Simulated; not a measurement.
# NaBiCs2Cl6, a composed functional: a self-consistent calculation at fixed positions

Program: an electronic-structure code (development build), plane waves with its own PAW datasets. The cell is strained, with displaced atoms. It was generated, and needn't be a real material.

## Input

Lengths are in Å, energies in eV and positions fractional. Keys for the starting density, mixing and convergence are left out.

```yaml
crystal:
  lattice:
    - [-0.005864, 5.446363, 5.432398]
    - [5.448719, -0.003935, 5.430469]
    - [5.459585, 5.455299, -0.014801]
  atoms:
    - { symbol: Na, position: [0.994098, 0.012858, 0.006669] }
    - { symbol: Bi, position: [0.500523, 0.501167, 0.499431] }
    - { symbol: Cs, position: [0.256473, 0.252234, 0.243517] }
    - { symbol: Cs, position: [0.747567, 0.752467, 0.749288] }
    - { symbol: Cl, position: [0.731964, 0.252909, 0.246265] }
    - { symbol: Cl, position: [0.243432, 0.756871, 0.243636] }
    - { symbol: Cl, position: [0.252534, 0.74212, 0.735102] }
    - { symbol: Cl, position: [0.752439, 0.254275, 0.749648] }
    - { symbol: Cl, position: [0.25989, 0.259298, 0.7365] }
    - { symbol: Cl, position: [0.764473, 0.738554, 0.252543] }
kpoints:
  mp_grid: { grid: [3, 3, 3], shift: [0.5, 0.5, 0.0] }
magnetization:
  spin_polarized: false
scf:
  occupations: { method: fermi_dirac }
  lower_state_search: "off"
hamiltonian:
  pseudopotentials: { kind: paw }
  xc: { exchange: r2scan, correlation: pbe }
basis:
  ecutwfc: 500
```

## Result

- Free energy: -31789.4207 eV per cell, -3178.9421 eV per atom (its zero depends on the PAW datasets)
- Energy extrapolated to zero smearing: -31789.4207 eV per cell
- Valence electrons: 84
- k-points at the start of the run: 14
- Spin: not polarised

Electrons near each atom are the smooth valence density's integral over a sphere (radii in Å: Na 1.40, Bi 1.40, Cs 1.40, Cl 1.28). The spheres may overlap, only waves up to 11 Å⁻¹ are summed, and the values aren't ionic charges.

| Atom | Electrons |
|---|---|
| Na 1 | 8.28 |
| Bi 2 | 12.51 |
| Cs 3 | 6.68 |
| Cs 4 | 6.68 |
| Cl 5 | 6.26 |
| Cl 6 | 6.24 |
| Cl 7 | 6.26 |
| Cl 8 | 6.24 |
| Cl 9 | 6.26 |
| Cl 10 | 6.25 |

Long-wave Fourier components of the smooth valence density, as the integral over the cell of the density times exp(-iG·r), in electrons:

| h k l | d, Å | Re | Im |
|---|---|---|---|
| 0 0 1 | 6.306 | -4.85 | -0.50 |
| 1 0 0 | 6.292 | -4.91 | 0.35 |
| 0 1 0 | 6.289 | -5.39 | -0.57 |
| 1 1 1 | 6.283 | -3.74 | -0.63 |
| 0 1 1 | 5.457 | 18.9 | -1.66 |
| 1 0 1 | 5.453 | 18.8 | 0.20 |
| 1 1 0 | 5.439 | 18.9 | 1.18 |
| 1 1 2 | 3.859 | 16.4 | -2.72 |
| 1 0 -1 | 3.858 | 16.4 | 1.27 |
| 1 -1 0 | 3.856 | 16.2 | -0.63 |
| 0 1 -1 | 3.855 | 16.4 | -0.33 |
| 1 2 1 | 3.846 | 16.3 | -2.90 |
| 2 1 1 | 3.846 | 16.2 | 1.94 |
| 0 1 2 | 3.294 | -1.20 | -1.06 |

This state isn't known to be the ground state.
